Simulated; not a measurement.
# ScNd, a composed functional: a self-consistent calculation at fixed positions

Program: an electronic-structure code (development build), plane waves with its own PAW datasets. The cell is a known structure type with other elements put in, at an estimated volume. It was generated, and needn't be a real material.

## Input

Lengths are in Å, energies in eV and positions fractional. Keys for the starting density, mixing and convergence are left out.

```yaml
crystal:
  lattice:
    - [0.0, 2.983798, 2.983798]
    - [2.983798, 0.0, 2.983798]
    - [2.983798, 2.983798, 0.0]
  atoms:
    - { symbol: Sc, position: [0.0, 0.0, 0.0] }
    - { symbol: Nd, position: [0.5, 0.5, 0.5] }
kpoints:
  mp_grid: { grid: [3, 3, 3], shift: [0, 0, 0] }
magnetization:
  spin_polarized: false
scf:
  occupations: { method: gaussian, width: 0.0948 }
hamiltonian:
  pseudopotentials: { kind: paw }
  xc: { exchange: pbe, correlation: pbe, exx: { coeff: 0.296 } }
basis:
  ecutwfc: 420
```

## Result

The hybrid ran on the mesh above. Its free energy and density were then corrected to a 5×5×5 mesh, by adding the change that a PBE run showed between the two meshes.

- Free energy: -9463.2883 eV per cell, -4731.6442 eV per atom (its zero depends on the PAW datasets)
- Valence electrons: 25
- Spin: not polarised

Electrons near each atom are the smooth valence density's integral over a sphere (radii in Å: Sc 1.40, Nd 1.40). The spheres may overlap, only waves up to 11 Å⁻¹ are summed, and the values aren't ionic charges.

| Atom | Electrons |
|---|---|
| Sc 1 | 9.57 |
| Nd 2 | 11.71 |

Long-wave Fourier components of the smooth valence density, as its integral over the cell times exp(-iG·r), in electrons:

| h k l | d, Å | Re | Im |
|---|---|---|---|
| 0 0 1 | 3.445 | -0.70 | 0.00 |
| 0 1 0 | 3.445 | -0.72 | 0.00 |
| 1 0 0 | 3.445 | -0.72 | 0.00 |
| 1 1 1 | 3.445 | -0.70 | 0.00 |
| 0 1 1 | 2.984 | 12.5 | 0.00 |
| 1 0 1 | 2.984 | 12.5 | 0.00 |
| 1 1 0 | 2.984 | 12.5 | 0.00 |
| 0 1 -1 | 2.110 | 8.03 | 0.00 |
| 1 0 -1 | 2.110 | 8.06 | 0.00 |
| 1 1 2 | 2.110 | 8.10 | 0.00 |
| 1 -1 0 | 2.110 | 8.18 | 0.00 |
| 1 2 1 | 2.110 | 8.06 | 0.00 |
| 2 1 1 | 2.110 | 8.03 | 0.00 |
| 0 1 2 | 1.799 | 1.10 | 0.00 |

A later search on this cell and these settings reached a lower state, so the state above isn't the ground state.
